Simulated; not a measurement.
# PrBAl2Ru2, r2SCAN: a self-consistent calculation at fixed positions

Program: an electronic-structure code (development build), plane waves with its own PAW datasets. The cell is a known structure type with other elements put in, at an estimated volume. It was generated, and needn't be a real material.

## Input

Lengths are in Å, energies in eV and positions fractional. Keys for the starting density, mixing and convergence are left out.

```yaml
crystal:
  lattice:
    - [4.188391, 0.0, 0.0]
    - [0.0, 4.188391, 0.0]
    - [0.0, 0.0, 5.631573]
  atoms:
    - { symbol: Pr, position: [0.0, 0.0, 0.5] }
    - { symbol: B, position: [0.0, 0.0, 0.0] }
    - { symbol: Al, position: [0.5, 0.5, 0.2537] }
    - { symbol: Al, position: [0.5, 0.5, 0.7463] }
    - { symbol: Ru, position: [0.0, 0.5, 0.0] }
    - { symbol: Ru, position: [0.5, 0.0, 0.0] }
kpoints:
  mp_grid: { grid: [4, 4, 3], shift: [0.0, 0.0, 0.5] }
magnetization:
  spin_polarized: false
scf:
  occupations: { method: fermi_dirac }
  lower_state_search: standard
hamiltonian:
  pseudopotentials: { kind: paw }
  xc: r2scan
basis:
  ecutwfc: 500
```

## Result

- Free energy: -19970.2207 eV per cell, -3328.3701 eV per atom (its zero depends on the PAW datasets)
- Energy extrapolated to zero smearing: -19970.0491 eV per cell
- Valence electrons: 54
- k-points at the start of the run: 12
- Spin: not polarised

Electrons near each atom are the smooth valence density's integral over a sphere (radii in Å: Pr 1.40, B 1.15, Al 1.40, Ru 1.40). The spheres may overlap, only waves up to 11 Å⁻¹ are summed, and the values aren't ionic charges.

| Atom | Electrons |
|---|---|
| Pr 1 | 10.35 |
| B 2 | 3.15 |
| Al 3 | 2.41 |
| Al 4 | 2.41 |
| Ru 5 | 15.51 |
| Ru 6 | 15.51 |

Long-wave Fourier components of the smooth valence density, as its integral over the cell times exp(-iG·r), in electrons:

| h k l | d, Å | Re | Im |
|---|---|---|---|
| 0 0 1 | 5.632 | 20.0 | 0.00 |
| 0 1 0 | 4.188 | 7.44 | 0.00 |
| 1 0 0 | 4.188 | 7.44 | 0.00 |
| 0 1 1 | 3.361 | -4.83 | 0.00 |
| 0 1 -1 | 3.361 | -4.83 | 0.00 |
| 1 0 1 | 3.361 | -4.83 | 0.00 |
| 1 0 -1 | 3.361 | -4.83 | 0.00 |
| 1 1 0 | 2.962 | -11.5 | 0.00 |
| 1 -1 0 | 2.962 | -11.5 | 0.00 |
| 0 0 2 | 2.816 | 23.5 | 0.00 |
| 1 1 1 | 2.621 | -20.2 | 0.00 |
| 1 1 -1 | 2.621 | -20.2 | 0.00 |
| 1 -1 1 | 2.621 | -20.2 | 0.00 |
| 1 -1 -1 | 2.621 | -20.2 | 0.00 |

This state isn't known to be the ground state.
